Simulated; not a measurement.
# Ca2Cd2O8, r2SCAN: a self-consistent calculation at fixed positions

Program: an electronic-structure code (development build), plane waves with its own PAW datasets. The cell is a known structure type with other elements put in, at an estimated volume, with no exact symmetry. It was generated, and needn't be a real material.

## Input

Lengths are in Å, energies in eV and positions fractional. Keys for the starting density, mixing and convergence are left out.

```yaml
crystal:
  lattice:
    - [5.24596361, 0.00283978, -0.0019134]
    - [0.00330893, 6.11056702, 0.0066785]
    - [-0.14217177, 0.00570242, 5.27911555]
  atoms:
    - { symbol: Ca, position: [0.990417, 0.166795, 0.248072] }
    - { symbol: Ca, position: [0.007733, 0.815105, 0.745633] }
    - { symbol: Cd, position: [0.49633, 0.306395, 0.760059] }
    - { symbol: Cd, position: [0.496089, 0.697966, 0.241136] }
    - { symbol: O, position: [0.235649, 0.385586, 0.3754] }
    - { symbol: O, position: [0.754954, 0.374523, 0.122059] }
    - { symbol: O, position: [0.760261, 0.625095, 0.618668] }
    - { symbol: O, position: [0.247626, 0.631458, 0.881962] }
    - { symbol: O, position: [0.191744, 0.092619, 0.936922] }
    - { symbol: O, position: [0.78867, 0.091917, 0.535219] }
    - { symbol: O, position: [0.807542, 0.903597, 0.053376] }
    - { symbol: O, position: [0.19046, 0.910396, 0.460043] }
kpoints:
  mp_grid: { grid: [4, 3, 4], shift: [0.0, 0.0, 0.5] }
magnetization:
  spin_polarized: false
scf:
  occupations: { method: fermi_dirac }
  lower_state_search: "off"
hamiltonian:
  pseudopotentials: { kind: paw }
  xc: r2scan
basis:
  ecutwfc: 500
```

## Result

- Free energy: -24706.2581 eV per cell, -2058.8548 eV per atom (its zero depends on the PAW datasets)
- Energy extrapolated to zero smearing: -24705.9092 eV per cell
- Valence electrons: 108
- k-points at the start of the run: 24
- Spin: not polarised

Electrons near each atom are the smooth valence density's integral over a sphere (radii in Å: Ca 1.40, Cd 1.40, O 0.95). The spheres may overlap, only waves up to 11 Å⁻¹ are summed, and the values aren't ionic charges.

| Atom | Electrons |
|---|---|
| Ca 1 | 9.92 |
| Ca 2 | 10.19 |
| Cd 3 | 18.44 |
| Cd 4 | 18.45 |
| O 5 | 5.41 |
| O 6 | 5.46 |
| O 7 | 5.45 |
| O 8 | 5.51 |
| O 9 | 5.45 |
| O 10 | 5.45 |
| O 11 | 5.46 |
| O 12 | 5.48 |

Long-wave Fourier components of the smooth valence density, as its integral over the cell times exp(-iG·r), in electrons:

| h k l | d, Å | Re | Im |
|---|---|---|---|
| 0 1 0 | 6.111 | -1.54 | 1.07 |
| 0 0 1 | 5.279 | 1.58 | -0.10 |
| 1 0 0 | 5.244 | -9.86 | -0.48 |
| 0 1 1 | 3.999 | 9.37 | -0.78 |
| 0 1 -1 | 3.990 | -11.1 | 0.33 |
| 1 1 0 | 3.982 | 22.5 | 0.93 |
| 1 -1 0 | 3.977 | 20.4 | 0.04 |
| 1 0 -1 | 3.772 | -3.70 | -0.15 |
| 1 0 1 | 3.671 | -0.12 | -0.60 |
| 1 -1 -1 | 3.211 | -37.0 | -0.48 |
| 1 1 -1 | 3.209 | 36.3 | 0.53 |
| 1 1 1 | 3.150 | -33.2 | -1.57 |
| 1 -1 1 | 3.143 | 37.9 | 0.85 |
| 0 2 0 | 3.055 | -20.7 | -0.20 |

This state isn't known to be the ground state.
